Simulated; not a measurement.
# CuCd2Ta, PBE with spin-orbit coupling: a self-consistent calculation at fixed positions

Program: an electronic-structure code (development build), plane waves with its own PAW datasets. The cell is a known structure type with other elements put in, then strained and with its atoms displaced. It was generated, and needn't be a real material.

## Input

Lengths are in Å, energies in eV and positions fractional. Keys for the starting density, mixing and convergence are left out.

```yaml
crystal:
  lattice:
    - [0.110208, 3.099657, 3.044153]
    - [3.126751, 0.08503, 3.069332]
    - [3.176468, 3.174553, 0.035312]
  atoms:
    - { symbol: Cu, position: [0.558235, 0.422188, 0.576564] }
    - { symbol: Cd, position: [0.700634, 0.83088, 0.712588] }
    - { symbol: Cd, position: [0.058579, 0.99885, 0.95141] }
    - { symbol: Ta, position: [0.243532, 0.306491, 0.211962] }
kpoints:
  mp_grid: { grid: [5, 5, 5], shift: [0.0, 0.0, 0.0] }
magnetization:
  noncollinear: true
  spin_orbit: true
scf:
  occupations: { method: gaussian, width: 0.0275 }
hamiltonian:
  pseudopotentials: { kind: paw_fr }
  xc: pbe
basis:
  ecutwfc: 420
```

## Result

- Free energy: -33088.4026 eV per cell, -8272.1007 eV per atom (its zero depends on the PAW datasets)
- Energy extrapolated to zero smearing: -33088.4022 eV per cell
- Valence electrons: 72
- k-points at the start of the run: 63
- Spin: spinor wavefunctions, with every site's spin moment under 0.01 μB

Electrons near each atom are the smooth valence density's integral over a sphere (radii in Å: Cu 1.40, Cd 1.40, Ta 1.40). The spheres may overlap, only waves up to 11 Å⁻¹ are summed, and the values aren't ionic charges.

| Atom | Electrons |
|---|---|
| Cu 1 | 19.46 |
| Cd 2 | 19.59 |
| Cd 3 | 19.62 |
| Ta 4 | 11.52 |

Long-wave Fourier components of the smooth valence density, as its integral over the cell times exp(-iG·r), in electrons:

| h k l | d, Å | Re | Im |
|---|---|---|---|
| 1 1 1 | 3.640 | 1.45 | -2.38 |
| 0 0 1 | 3.584 | -1.19 | 18.6 |
| 0 1 0 | 3.510 | 5.54 | -1.54 |
| 1 0 0 | 3.472 | -4.91 | 6.57 |
| 0 1 1 | 3.093 | 7.84 | 8.87 |
| 1 0 1 | 3.091 | 5.20 | -21.0 |
| 1 1 0 | 3.039 | 7.60 | 1.76 |
| 1 1 2 | 2.245 | 32.7 | -3.08 |
| 1 2 1 | 2.189 | 35.1 | -5.25 |
| 2 1 1 | 2.170 | 31.7 | -8.83 |
| 0 1 -1 | 2.164 | 27.1 | -2.07 |
| 1 0 -1 | 2.147 | 33.4 | -4.86 |
| 1 -1 0 | 2.132 | 27.3 | -3.87 |
| 1 2 2 | 1.900 | -0.49 | 11.2 |

This state isn't known to be the ground state.
